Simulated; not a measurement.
# Pt4O8H4, r2SCAN: a self-consistent calculation at fixed positions

Program: an electronic-structure code (development build), plane waves with its own PAW datasets. The cell is a known structure type with other elements put in, at an estimated volume. It was generated, and needn't be a real material.

## Input

Lengths are in Å, energies in eV and positions fractional. Keys for the starting density, mixing and convergence are left out.

```yaml
crystal:
  lattice:
    - [10.29543, 0.0, 0.0]
    - [0.0, 3.128313, 0.0]
    - [0.0, 0.0, 4.761791]
  atoms:
    - { symbol: Pt, position: [0.8525, 0.25, 0.0489] }
    - { symbol: Pt, position: [0.6475, 0.75, 0.5489] }
    - { symbol: Pt, position: [0.3525, 0.25, 0.4511] }
    - { symbol: Pt, position: [0.1475, 0.75, 0.9511] }
    - { symbol: O, position: [0.2018, 0.25, 0.7061] }
    - { symbol: O, position: [0.2982, 0.75, 0.2061] }
    - { symbol: O, position: [0.7018, 0.25, 0.7939] }
    - { symbol: O, position: [0.7982, 0.75, 0.2939] }
    - { symbol: O, position: [0.0516, 0.25, 0.2051] }
    - { symbol: O, position: [0.4484, 0.75, 0.7051] }
    - { symbol: O, position: [0.5516, 0.25, 0.2949] }
    - { symbol: O, position: [0.9484, 0.75, 0.7949] }
    - { symbol: H, position: [0.0822, 0.25, 0.4095] }
    - { symbol: H, position: [0.4178, 0.75, 0.9095] }
    - { symbol: H, position: [0.5822, 0.25, 0.0905] }
    - { symbol: H, position: [0.9178, 0.75, 0.5905] }
kpoints:
  mp_grid: { grid: [2, 6, 4], shift: [0.5, 0.0, 0.0] }
magnetization:
  spin_polarized: false
scf:
  occupations: { method: fermi_dirac }
  lower_state_search: "off"
hamiltonian:
  pseudopotentials: { kind: paw }
  xc: r2scan
basis:
  ecutwfc: 500
```

## Result

- Free energy: -54745.7047 eV per cell, -3421.6065 eV per atom (its zero depends on the PAW datasets)
- Energy extrapolated to zero smearing: -54745.5823 eV per cell
- Valence electrons: 124
- k-points at the start of the run: 12
- Spin: not polarised

Electrons near each atom are the smooth valence density's integral over a sphere (radii in Å: Pt 1.40, O 0.95, H 0.66). The spheres may overlap, only waves up to 11 Å⁻¹ are summed, and the values aren't ionic charges.

| Atom | Electrons |
|---|---|
| Pt 1 | 17.20 |
| Pt 2 | 17.20 |
| Pt 3 | 17.20 |
| Pt 4 | 17.20 |
| O 5 | 5.73 |
| O 6 | 5.73 |
| O 7 | 5.73 |
| O 8 | 5.73 |
| O 9 | 5.81 |
| O 10 | 5.81 |
| O 11 | 5.81 |
| O 12 | 5.81 |
| H 13 | 0.92 |
| H 14 | 0.92 |
| H 15 | 0.92 |
| H 16 | 0.92 |

Long-wave Fourier components of the smooth valence density, as its integral over the cell times exp(-iG·r), in electrons:

| h k l | d, Å | Re | Im |
|---|---|---|---|
| 2 0 0 | 5.148 | -15.5 | 0.00 |
| 1 0 1 | 4.322 | 33.2 | 0.00 |
| 1 0 -1 | 4.322 | 33.2 | 0.00 |
| 2 0 1 | 3.496 | 12.3 | 0.00 |
| 2 0 -1 | 3.496 | -12.3 | 0.00 |
| 3 0 1 | 2.784 | -29.5 | 0.00 |
| 3 0 -1 | 2.784 | -29.5 | 0.00 |
| 2 1 0 | 2.673 | 16.3 | 0.00 |
| 2 -1 0 | 2.673 | -16.3 | 0.00 |
| 0 1 1 | 2.615 | -12.4 | 0.00 |
| 0 1 -1 | 2.615 | 12.4 | 0.00 |
| 4 0 0 | 2.574 | -22.2 | 0.00 |
| 1 1 1 | 2.534 | 31.1 | 0.00 |
| 1 1 -1 | 2.534 | 31.1 | 0.00 |

This state isn't known to be the ground state.
